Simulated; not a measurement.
# CuCrS2, a composed functional: a self-consistent calculation at fixed positions

Program: an electronic-structure code (development build), plane waves with its own PAW datasets. The cell is strained, with displaced atoms. It was generated, and needn't be a real material.

## Input

Lengths are in Å, energies in eV and positions fractional. Keys for the starting density, mixing and convergence are left out.

```yaml
crystal:
  lattice:
    - [3.515066, -0.072057, 0.016005]
    - [-1.819936, 3.070302, -0.041268]
    - [0.070255, -2.091613, 6.261538]
  atoms:
    - { symbol: Cu, position: [0.156111, 0.275274, 0.457874], spin: 1.0 }
    - { symbol: Cr, position: [0.964721, 0.943818, 0.997186], spin: -3.0 }
    - { symbol: S, position: [0.361272, 0.590694, 0.796452] }
    - { symbol: S, position: [0.714022, 0.434232, 0.204618] }
kpoints:
  mp_grid: { grid: [6, 6, 3], shift: [0, 0, 0] }
magnetization:
  spin_polarized: true
scf:
  occupations: { method: fermi_dirac, width: 0.07 }
hamiltonian:
  pseudopotentials: { kind: paw }
  xc: { exchange: pbesol, correlation: pbesol, exx: { coeff: 0.084 } }
basis:
  ecutwfc: 420
```

## Result

- Free energy: -11718.5395 eV per cell, -2929.6349 eV per atom (its zero depends on the PAW datasets)
- Energy extrapolated to zero smearing: -11718.5393 eV per cell
- Valence electrons: 45
- k-points at the start of the run: 56
- Spin: collinear
- Total spin moment of the cell: about -3.0 μB

Electrons near each atom are the smooth valence density's integral over a sphere (radii in Å: Cu 1.40, Cr 1.40, S 1.32). The spheres may overlap, only waves up to 11 Å⁻¹ are summed, and the values aren't ionic charges. The spin moments are the program's own, from other spheres that don't overlap.

| Atom | Electrons | Spin moment, μB |
|---|---|---|
| Cu 1 | 18.52 | 0.00 |
| Cr 2 | 13.69 | -2.42 |
| S 3 | 5.67 | 0.04 |
| S 4 | 5.48 | 0.02 |

Long-wave Fourier components of the smooth valence density, as the integral over the cell of the density times exp(-iG·r), in electrons:

| h k l | d, Å | Re | Im |
|---|---|---|---|
| 0 0 1 | 6.238 | -1.74 | -4.37 |
| 0 0 2 | 3.119 | 17.7 | 7.83 |
| 1 -1 0 | 3.044 | 20.0 | 8.77 |
| 0 1 -1 | 3.003 | 15.9 | 16.3 |
| 1 -1 1 | 2.955 | -3.33 | -12.5 |
| 1 0 0 | 2.948 | 14.8 | -9.44 |
| 0 1 0 | 2.866 | 2.00 | -10.6 |
| 1 0 -1 | 2.848 | -0.27 | 16.4 |
| 0 1 -2 | 2.570 | 3.17 | -8.05 |
| 1 -1 -1 | 2.559 | -0.12 | -8.05 |
| 1 0 1 | 2.514 | 0.41 | 10.1 |
| 1 -1 2 | 2.407 | 9.97 | 12.0 |
| 1 0 -2 | 2.339 | 8.05 | -11.2 |
| 0 1 1 | 2.331 | 3.77 | 15.7 |

This state isn't known to be the ground state. A hybrid can settle in a wrong state on a partly filled d or f shell, so these values are doubtful.
